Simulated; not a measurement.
# Mn2P2, PBE +U: a self-consistent calculation at fixed positions

Program: an electronic-structure code (development build), plane waves with its own PAW datasets. The cell is a known structure type with other elements put in, at an estimated volume. It was generated, and needn't be a real material.

## Input

Lengths are in Å, energies in eV and positions fractional. Keys for the starting density, mixing and convergence are left out.

```yaml
crystal:
  lattice:
    - [4.9474025, 2.47370125, 2.47370125]
    - [2.47370125, 4.9474025, 2.47370125]
    - [2.47370125, 2.47370125, 4.9474025]
  atoms:
    - { symbol: Mn, position: [0.0, 0.0, 0.0], spin: 4.0 }
    - { symbol: Mn, position: [0.5, 0.5, 0.5], spin: 4.0 }
    - { symbol: P, position: [0.25, 0.25, 0.25] }
    - { symbol: P, position: [0.75, 0.75, 0.75] }
kpoints:
  mp_grid: { grid: [6, 6, 6], shift: [0.5, 0.5, 0.5] }
magnetization:
  spin_polarized: true
scf:
  occupations: { method: fermi_dirac }
hamiltonian:
  pseudopotentials: { kind: paw }
  xc: pbe
  hubbard:
    projectors: all-electron-ortho-atomic
    sites: [{ species: Mn, l: d, u_eff: 2.96 }]
basis:
  ecutwfc: 420
```

## Result

- Free energy: -9307.0757 eV per cell, -2326.7689 eV per atom (its zero depends on the PAW datasets)
- Energy extrapolated to zero smearing: -9307.0533 eV per cell
- Valence electrons: 40
- k-points at the start of the run: 28
- Spin: collinear
- Total spin moment of the cell: about 7.9 μB

Electrons near each atom are the smooth valence density's integral over a sphere (radii in Å: Mn 1.40, P 1.39). The spheres may overlap, only waves up to 11 Å⁻¹ are summed, and the values aren't ionic charges. The spin moments are the program's own, from other spheres that don't overlap.

| Atom | Electrons | Spin moment, μB |
|---|---|---|
| Mn 1 | 14.40 | 3.87 |
| Mn 2 | 14.40 | 3.87 |
| P 3 | 4.76 | -0.16 |
| P 4 | 4.76 | -0.16 |

Long-wave Fourier components of the smooth valence density, as the integral over the cell of the density times exp(-iG·r), in electrons:

| h k l | d, Å | Re | Im |
|---|---|---|---|
| 0 1 1 | 2.856 | 16.8 | 0.00 |
| 1 0 1 | 2.856 | 16.8 | 0.00 |
| 1 1 0 | 2.856 | 16.8 | 0.00 |
| 2 2 2 | 2.856 | 16.8 | 0.00 |
| 1 1 2 | 2.474 | 20.2 | 0.00 |
| 1 2 1 | 2.474 | 20.2 | 0.00 |
| 2 1 1 | 2.474 | 20.2 | 0.00 |
| 0 1 -1 | 1.749 | 13.0 | 0.00 |
| 1 0 -1 | 1.749 | 13.0 | 0.00 |
| 1 -1 0 | 1.749 | 13.0 | 0.00 |
| 2 3 3 | 1.749 | 12.9 | 0.00 |
| 3 3 2 | 1.749 | 12.9 | 0.00 |
| 3 2 3 | 1.749 | 12.9 | 0.00 |
| 1 3 2 | 1.492 | 10.8 | 0.00 |

This state isn't known to be the ground state.
